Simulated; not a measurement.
# Zr8C4S4, PBE: a self-consistent calculation at fixed positions

Program: an electronic-structure code (development build), plane waves with its own PAW datasets. The cell is a slab in vacuum. It was generated, and needn't be a real material.

## Input

Lengths are in Å, energies in eV and positions fractional. Keys for the starting density, mixing and convergence are left out.

```yaml
crystal:
  lattice:
    - [3.43627, 0.0, 0.0]
    - [-1.16494, -24.688254, 0.0]
    - [0.0, 0.0, 13.173955]
  atoms:
    - { symbol: Zr, position: [0.480788, 0.970363, 0.068887] }
    - { symbol: Zr, position: [0.698957, 0.464576, 0.174748] }
    - { symbol: Zr, position: [0.847127, 0.720265, 0.087792] }
    - { symbol: Zr, position: [0.072605, 0.215113, 0.194487] }
    - { symbol: Zr, position: [0.521626, 0.119169, 0.09752] }
    - { symbol: Zr, position: [0.76592, 0.61489, 0.213137] }
    - { symbol: Zr, position: [0.691337, 0.375281, 0.009876] }
    - { symbol: Zr, position: [0.918491, 0.869122, 0.120666] }
    - { symbol: C, position: [0.187029, 0.4201, 0.094888] }
    - { symbol: C, position: [0.410395, 0.910918, 0.198637] }
    - { symbol: C, position: [0.085364, 0.172486, 0.040062] }
    - { symbol: C, position: [0.296619, 0.669156, 0.144593] }
    - { symbol: S, position: [0.751425, 0.547377, 0.048876] }
    - { symbol: S, position: [0.981071, 0.039441, 0.157512] }
    - { symbol: S, position: [0.39946, 0.799698, 0.032407] }
    - { symbol: S, position: [0.608447, 0.293704, 0.139598] }
kpoints:
  mp_grid: { grid: [5, 1, 1], shift: [0.5, 0.0, 0.0] }
magnetization:
  spin_polarized: false
scf:
  occupations: { method: fermi_dirac }
  lower_state_search: "off"
hamiltonian:
  pseudopotentials: { kind: paw }
  xc: pbe
basis:
  ecutwfc: 420
```

## Result

- Free energy: -38077.9191 eV per cell, -2379.8699 eV per atom (its zero depends on the PAW datasets)
- Energy extrapolated to zero smearing: -38077.7145 eV per cell
- Valence electrons: 136
- k-points at the start of the run: 3
- Spin: not polarised

Electrons near each atom are the smooth valence density's integral over a sphere (radii in Å: Zr 1.40, C 1.06, S 1.32). The spheres may overlap, only waves up to 11 Å⁻¹ are summed, and the values aren't ionic charges.

| Atom | Electrons |
|---|---|
| Zr 1 | 9.97 |
| Zr 2 | 9.95 |
| Zr 3 | 10.00 |
| Zr 4 | 9.91 |
| Zr 5 | 10.00 |
| Zr 6 | 9.88 |
| Zr 7 | 9.95 |
| Zr 8 | 10.06 |
| C 9 | 3.63 |
| C 10 | 3.55 |
| C 11 | 3.51 |
| C 12 | 3.67 |
| S 13 | 5.13 |
| S 14 | 5.34 |
| S 15 | 5.38 |
| S 16 | 5.28 |

Long-wave Fourier components of the smooth valence density, as the integral over the cell of the density times exp(-iG·r), in electrons:

| h k l | d, Å | Re | Im |
|---|---|---|---|
| 0 1 0 | 24.688 | 0.07 | 0.13 |
| 0 0 1 | 13.174 | 89.8 | -80.3 |
| 0 2 0 | 12.344 | 1.35 | 0.77 |
| 0 1 1 | 11.623 | 4.83 | 0.57 |
| 0 1 -1 | 11.623 | 2.69 | 0.07 |
| 0 2 1 | 9.008 | -7.01 | 5.94 |
| 0 2 -1 | 9.008 | 8.03 | 8.59 |
| 0 3 0 | 8.229 | -2.50 | -0.31 |
| 0 3 1 | 6.980 | 8.61 | -6.31 |
| 0 3 -1 | 6.980 | -9.54 | -13.4 |
| 0 0 2 | 6.587 | 9.14 | -82.6 |
| 0 1 2 | 6.364 | 8.57 | -6.74 |
| 0 1 -2 | 6.364 | 3.03 | 8.13 |
| 0 4 0 | 6.172 | -10.1 | 17.9 |

This state isn't known to be the ground state.
